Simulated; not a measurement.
# Ta2O9SrBa3, a composed functional: a self-consistent calculation at fixed positions

Program: an electronic-structure code (development build), plane waves with its own PAW datasets. The cell is strained, with displaced atoms. It was generated, and needn't be a real material.

## Input

Lengths are in Å, energies in eV and positions fractional. Keys for the starting density, mixing and convergence are left out.

```yaml
crystal:
  lattice:
    - [2.911558, 5.05994, 0.006084]
    - [-3.065552, 5.148848, -0.082473]
    - [0.111179, -0.05537, 7.063799]
  atoms:
    - { symbol: Ta, position: [0.34014, 0.328195, 0.16751] }
    - { symbol: Ta, position: [0.669851, 0.675413, 0.837477] }
    - { symbol: O, position: [0.144843, 0.68337, 0.332794] }
    - { symbol: O, position: [0.174759, 0.163104, 0.346355] }
    - { symbol: O, position: [0.662028, 0.178228, 0.32714] }
    - { symbol: O, position: [0.822893, 0.337194, 0.663748] }
    - { symbol: O, position: [0.316823, 0.83365, 0.683131] }
    - { symbol: O, position: [0.812732, 0.851953, 0.660735] }
    - { symbol: Sr, position: [0.979959, 0.006382, 0.495357] }
    - { symbol: Ba, position: [0.999689, 0.007324, 0.985196] }
    - { symbol: O, position: [0.485314, 0.494794, 0.002479] }
    - { symbol: O, position: [0.015908, 0.499233, 0.007351] }
    - { symbol: O, position: [0.50287, 0.998525, 0.006231] }
    - { symbol: Ba, position: [0.327658, 0.345724, 0.656667] }
    - { symbol: Ba, position: [0.678998, 0.657488, 0.352309] }
kpoints:
  mp_grid: { grid: [4, 4, 3], shift: [0.5, 0.0, 0.5] }
magnetization:
  spin_polarized: false
scf:
  occupations: { method: methfessel_paxton, width: 0.1666 }
  lower_state_search: "off"
hamiltonian:
  pseudopotentials: { kind: paw }
  xc: { exchange: r2scan, correlation: pbesol }
basis:
  ecutwfc: 500
```

## Result

- Free energy: -46547.5153 eV per cell, -3103.1677 eV per atom (its zero depends on the PAW datasets)
- Energy extrapolated to zero smearing: -46547.5153 eV per cell
- Valence electrons: 120
- k-points at the start of the run: 24
- Spin: not polarised

Electrons near each atom are the smooth valence density's integral over a sphere (radii in Å: Ta 1.40, O 0.95, Sr 1.40, Ba 1.40). The spheres may overlap, only waves up to 11 Å⁻¹ are summed, and the values aren't ionic charges.

| Atom | Electrons |
|---|---|
| Ta 1 | 11.49 |
| Ta 2 | 11.17 |
| O 3 | 5.77 |
| O 4 | 5.75 |
| O 5 | 5.82 |
| O 6 | 5.76 |
| O 7 | 5.73 |
| O 8 | 5.78 |
| Sr 9 | 9.29 |
| Ba 10 | 7.38 |
| O 11 | 5.78 |
| O 12 | 5.78 |
| O 13 | 5.81 |
| Ba 14 | 7.38 |
| Ba 15 | 7.38 |

Long-wave Fourier components of the smooth valence density, as its integral over the cell times exp(-iG·r), in electrons:

| h k l | d, Å | Re | Im |
|---|---|---|---|
| 0 0 1 | 7.061 | 1.31 | 0.16 |
| 0 1 0 | 5.223 | -1.54 | -0.76 |
| 1 1 0 | 5.102 | -2.01 | 2.69 |
| 1 0 0 | 5.090 | -1.94 | 0.74 |
| 0 1 -1 | 4.269 | 3.56 | -0.34 |
| 1 0 1 | 4.165 | -23.2 | -2.12 |
| 1 1 -1 | 4.165 | -23.3 | -0.60 |
| 0 1 1 | 4.132 | -23.2 | 1.25 |
| 1 1 1 | 4.107 | 2.93 | 1.33 |
| 1 0 -1 | 4.093 | 0.99 | -2.00 |
| 0 0 2 | 3.530 | -0.44 | 1.07 |
| 1 2 0 | 2.994 | 13.9 | -1.53 |
| 1 -1 0 | 2.986 | 13.8 | -0.17 |
| 0 1 -2 | 2.972 | 13.8 | -2.05 |

This state isn't known to be the ground state.
